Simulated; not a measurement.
# CsCd4As3, PBE: a self-consistent calculation at fixed positions

Program: an electronic-structure code (development build), plane waves with its own PAW datasets. The cell is strained, with displaced atoms. It was generated, and needn't be a real material.

## Input

Lengths are in Å, energies in eV and positions fractional. Keys for the starting density, mixing and convergence are left out.

```yaml
crystal:
  lattice:
    - [4.367662, 0.041312, 0.033233]
    - [0.041312, 4.357683, -0.064903]
    - [0.079681, -0.155615, 10.6122]
  atoms:
    - { symbol: Cs, position: [0.007617, 0.96878, 0.504752] }
    - { symbol: Cd, position: [0.954539, 0.482865, 0.153265] }
    - { symbol: Cd, position: [0.53685, 0.024839, 0.157084] }
    - { symbol: Cd, position: [0.004208, 0.519741, 0.852218] }
    - { symbol: Cd, position: [0.529763, 0.998666, 0.847454] }
    - { symbol: As, position: [0.461112, 0.505019, 0.304298] }
    - { symbol: As, position: [0.497348, 0.473933, 0.700268] }
    - { symbol: As, position: [0.983118, 0.994718, 0.012474] }
kpoints:
  mp_grid: { grid: [4, 4, 2], shift: [0.0, 0.5, 0.5] }
magnetization:
  spin_polarized: false
scf:
  occupations: { method: fermi_dirac }
  lower_state_search: "off"
hamiltonian:
  pseudopotentials: { kind: paw }
  xc: pbe
basis:
  ecutwfc: 420
```

## Result

- Free energy: -53257.8172 eV per cell, -6657.2271 eV per atom (its zero depends on the PAW datasets)
- Energy extrapolated to zero smearing: -53257.8128 eV per cell
- Valence electrons: 134
- k-points at the start of the run: 16
- Spin: not polarised

Electrons near each atom are the smooth valence density's integral over a sphere (radii in Å: Cs 1.40, Cd 1.40, As 1.40). The spheres may overlap, only waves up to 11 Å⁻¹ are summed, and the values aren't ionic charges.

| Atom | Electrons |
|---|---|
| Cs 1 | 6.70 |
| Cd 2 | 18.90 |
| Cd 3 | 18.94 |
| Cd 4 | 18.82 |
| Cd 5 | 18.83 |
| As 6 | 14.08 |
| As 7 | 14.06 |
| As 8 | 14.35 |

Long-wave Fourier components of the smooth valence density, as its integral over the cell times exp(-iG·r), in electrons:

| h k l | d, Å | Re | Im |
|---|---|---|---|
| 0 0 1 | 10.608 | 41.2 | -1.46 |
| 0 0 2 | 5.304 | -25.5 | -1.04 |
| 1 0 0 | 4.367 | -6.91 | 8.79 |
| 0 1 0 | 4.356 | -7.15 | -2.33 |
| 0 1 -1 | 4.072 | 17.0 | -0.64 |
| 1 0 1 | 4.060 | 17.5 | 7.62 |
| 1 0 -1 | 4.016 | 13.1 | 9.35 |
| 0 1 1 | 3.988 | 11.2 | -1.60 |
| 0 0 3 | 3.536 | -31.7 | -0.34 |
| 0 1 -2 | 3.416 | 36.8 | 5.48 |
| 1 0 2 | 3.397 | 39.4 | -2.15 |
| 1 0 -2 | 3.346 | 26.2 | 1.40 |
| 0 1 2 | 3.318 | 23.2 | 0.79 |
| 1 1 0 | 3.114 | -18.9 | 10.4 |

This state isn't known to be the ground state.
